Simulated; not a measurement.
# TmCl2, PBE +U with spin-orbit coupling: a self-consistent calculation at fixed positions

Program: an electronic-structure code (development build), plane waves with its own PAW datasets. The cell is a known structure type with other elements put in, at an estimated volume. It was generated, and needn't be a real material.

## Input

Lengths are in Å, energies in eV and positions fractional. Keys for the starting density, mixing and convergence are left out.

```yaml
crystal:
  lattice:
    - [0.0, 3.2240172, 3.2240172]
    - [3.2240172, 0.0, 3.2240172]
    - [3.2240172, 3.2240172, 0.0]
  atoms:
    - { symbol: Tm, position: [0.0, 0.0, 0.0] }
    - { symbol: Cl, position: [0.25, 0.25, 0.25] }
    - { symbol: Cl, position: [0.75, 0.75, 0.75] }
kpoints:
  mp_grid: { grid: [5, 5, 5], shift: [0.0, 0.0, 0.0] }
magnetization:
  noncollinear: true
  spin_orbit: true
scf:
  occupations: { method: fermi_dirac, width: 0.0535 }
hamiltonian:
  pseudopotentials: { kind: paw_fr }
  xc: pbe
  hubbard:
    projectors: all-electron-ortho-atomic
    sites: [{ species: Tm, l: f, u_eff: 7.24 }]
basis:
  ecutwfc: 420
```

## Result

- Free energy: -15089.9254 eV per cell, -5029.9751 eV per atom (its zero depends on the PAW datasets)
- Energy extrapolated to zero smearing: -15089.8868 eV per cell
- Valence electrons: 37
- k-points at the start of the run: 63 (the crystal's symmetry wasn't imposed)
- Spin: spinor wavefunctions, with every site's spin moment under 0.01 μB

Electrons near each atom are the smooth valence density's integral over a sphere (radii in Å: Tm 1.40, Cl 1.28). The spheres may overlap, only waves up to 11 Å⁻¹ are summed, and the values aren't ionic charges.

| Atom | Electrons |
|---|---|
| Tm 1 | 20.89 |
| Cl 2 | 6.33 |
| Cl 3 | 6.33 |

Eigenvalues of the Hubbard occupation matrices (spin and orbital together):

- Tm 1 4f: 0.47 0.47 1.00 1.00 1.00 1.00 1.00 1.00 1.00 1.00 1.00 1.00 1.00 1.00

Long-wave Fourier components of the smooth valence density, as the integral over the cell of the density times exp(-iG·r), in electrons:

| h k l | d, Å | Re | Im |
|---|---|---|---|
| 0 1 0 | 3.723 | 17.7 | 0.00 |
| 1 0 0 | 3.723 | 17.7 | 0.00 |
| 0 0 1 | 3.723 | 17.7 | 0.00 |
| 1 1 1 | 3.723 | 17.7 | 0.00 |
| 0 1 1 | 3.224 | 8.70 | 0.00 |
| 1 0 1 | 3.224 | 8.70 | 0.00 |
| 1 1 0 | 3.224 | 8.70 | 0.00 |
| 0 1 -1 | 2.280 | 17.4 | 0.00 |
| 1 0 -1 | 2.280 | 17.4 | 0.00 |
| 1 -1 0 | 2.280 | 17.4 | 0.00 |
| 1 1 2 | 2.280 | 17.4 | 0.00 |
| 1 2 1 | 2.280 | 17.4 | 0.00 |
| 2 1 1 | 2.280 | 17.4 | 0.00 |
| 0 2 1 | 1.944 | 11.4 | 0.00 |

A later search on this cell and these settings reached a state 673 meV per atom lower, so the state above isn't the ground state. An open f shell has many self-consistent states, and a run often ends in a higher one.
